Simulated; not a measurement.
# O2NiNa, HSE06: a self-consistent calculation at fixed positions

Program: an electronic-structure code (development build), plane waves with its own PAW datasets. The cell matches entry 4124638 of the Crystallography Open Database, at 1.031 times its volume per atom.

## Input

Lengths are in Å, energies in eV and positions fractional. Keys for the starting density, mixing and convergence are left out.

```yaml
crystal:
  lattice:
    - [0.0, 2.889139, 0.0]
    - [2.692152, -1.444569, 0.0]
    - [-0.714547, 1.444569, -5.289346]
  atoms:
    - { symbol: O, position: [0.278, 0.761, 0.205] }
    - { symbol: O, position: [0.722, 0.239, 0.795] }
    - { symbol: Ni, position: [0.0, 0.0, 0.0], spin: 2.0 }
    - { symbol: Na, position: [0.5, 0.5, 0.5] }
kpoints:
  mp_grid: { grid: [7, 7, 4], shift: [0, 0, 0] }
magnetization:
  spin_polarized: true
scf:
  occupations: { method: fermi_dirac }
hamiltonian:
  pseudopotentials: { kind: paw }
  xc: hse06
basis:
  ecutwfc: 420
```

## Result

- Free energy: -8458.7739 eV per cell, -2114.6935 eV per atom (its zero depends on the PAW datasets)
- Energy extrapolated to zero smearing: -8458.7739 eV per cell
- Valence electrons: 39
- k-points at the start of the run: 99
- Spin: collinear
- Total spin moment of the cell: about 1.0 μB

Electrons near each atom are the smooth valence density's integral over a sphere (radii in Å: O 0.95, Ni 1.38, Na 1.40). The spheres may overlap, only waves up to 11 Å⁻¹ are summed, and the values aren't ionic charges. The spin moments are the program's own, from other spheres that don't overlap.

| Atom | Electrons | Spin moment, μB |
|---|---|---|
| O 1 | 5.67 | 0.00 |
| O 2 | 5.67 | 0.00 |
| Ni 3 | 17.89 | 0.97 |
| Na 4 | 8.60 | 0.00 |

Long-wave Fourier components of the smooth valence density, as its integral over the cell times exp(-iG·r), in electrons:

| h k l | d, Å | Re | Im |
|---|---|---|---|
| 0 0 1 | 5.289 | 11.2 | 0.00 |
| 0 1 0 | 2.668 | 6.85 | 0.00 |
| 0 0 2 | 2.645 | 11.9 | 0.00 |
| 0 1 -1 | 2.522 | 11.0 | 0.00 |
| 1 0 0 | 2.507 | 4.67 | 0.00 |
| 1 -1 1 | 2.507 | 4.67 | 0.00 |
| 1 0 1 | 2.435 | 10.5 | 0.00 |
| 1 -1 0 | 2.435 | 10.5 | 0.00 |
| 0 1 1 | 2.263 | 24.0 | 0.00 |
| 1 0 -1 | 2.127 | 22.4 | 0.00 |
| 1 -1 2 | 2.127 | 22.4 | 0.00 |
| 0 1 -2 | 2.018 | 1.57 | 0.00 |
| 1 0 2 | 2.002 | 2.86 | 0.00 |
| 1 -1 -1 | 2.002 | 2.86 | 0.00 |

This state isn't known to be the ground state.
